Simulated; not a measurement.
# Cl8Ag2Au2, LDA: a self-consistent calculation at fixed positions

Program: an electronic-structure code (development build), plane waves with its own PAW datasets. The cell is disordered. It was generated, and needn't be a real material.

## Input

Lengths are in Å, energies in eV and positions fractional. Keys for the starting density, mixing and convergence are left out.

```yaml
crystal:
  lattice:
    - [6.726142, 0.103181, 0.330433]
    - [-0.955422, 8.200009, -0.548232]
    - [0.520694, -0.444436, 6.210348]
  atoms:
    - { symbol: Cl, position: [0.121, 0.371843, 0.934509] }
    - { symbol: Cl, position: [0.367786, 0.827635, 0.671676] }
    - { symbol: Cl, position: [0.236799, 0.065978, 0.029695] }
    - { symbol: Cl, position: [0.836964, 0.935712, 0.6722] }
    - { symbol: Cl, position: [0.742761, 0.188238, 0.032232] }
    - { symbol: Cl, position: [0.987616, 0.656805, 0.802728] }
    - { symbol: Cl, position: [0.538172, 0.46287, 0.972617] }
    - { symbol: Cl, position: [0.671827, 0.89985, 0.242708] }
    - { symbol: Ag, position: [0.073606, 0.32115, 0.431786] }
    - { symbol: Ag, position: [0.679202, 0.570243, 0.445987] }
    - { symbol: Au, position: [0.239143, 0.72762, 0.199463] }
    - { symbol: Au, position: [0.500272, 0.186487, 0.575832] }
kpoints:
  mp_grid: { grid: [3, 3, 3], shift: [0.5, 0.5, 0.0] }
magnetization:
  spin_polarized: false
scf:
  occupations: { method: fermi_dirac }
  lower_state_search: "off"
hamiltonian:
  pseudopotentials: { kind: paw }
  xc: lda
basis:
  ecutwfc: 420
```

## Result

- Free energy: -48988.7752 eV per cell, -4082.3979 eV per atom (its zero depends on the PAW datasets)
- Energy extrapolated to zero smearing: -48988.5606 eV per cell
- Valence electrons: 132
- k-points at the start of the run: 14
- Spin: not polarised

Electrons near each atom are the smooth valence density's integral over a sphere (radii in Å: Cl 1.28, Ag 1.40, Au 1.40). The spheres may overlap, only waves up to 11 Å⁻¹ are summed, and the values aren't ionic charges.

| Atom | Electrons |
|---|---|
| Cl 1 | 5.91 |
| Cl 2 | 5.93 |
| Cl 3 | 5.93 |
| Cl 4 | 5.91 |
| Cl 5 | 5.88 |
| Cl 6 | 5.90 |
| Cl 7 | 5.93 |
| Cl 8 | 5.92 |
| Ag 9 | 17.63 |
| Ag 10 | 17.63 |
| Au 11 | 17.40 |
| Au 12 | 17.41 |

Long-wave Fourier components of the smooth valence density, as its integral over the cell times exp(-iG·r), in electrons:

| h k l | d, Å | Re | Im |
|---|---|---|---|
| 0 1 0 | 8.155 | -11.1 | -4.49 |
| 1 0 0 | 6.652 | -6.94 | -5.26 |
| 0 0 1 | 6.138 | -21.4 | -9.63 |
| 1 -1 0 | 5.386 | -9.71 | -2.33 |
| 0 1 -1 | 5.255 | -3.06 | 2.58 |
| 1 1 0 | 4.951 | -5.75 | -4.50 |
| 1 0 1 | 4.802 | 0.40 | -18.2 |
| 0 1 1 | 4.615 | 18.3 | 18.8 |
| 1 -1 1 | 4.478 | 4.73 | 9.21 |
| 1 0 -1 | 4.268 | 15.2 | -8.92 |
| 0 2 0 | 4.077 | -19.5 | -6.61 |
| 1 1 1 | 3.865 | 6.58 | 0.97 |
| 1 1 -1 | 3.842 | 33.7 | 18.7 |
| 1 -1 -1 | 3.723 | -21.1 | -0.70 |

This state isn't known to be the ground state.
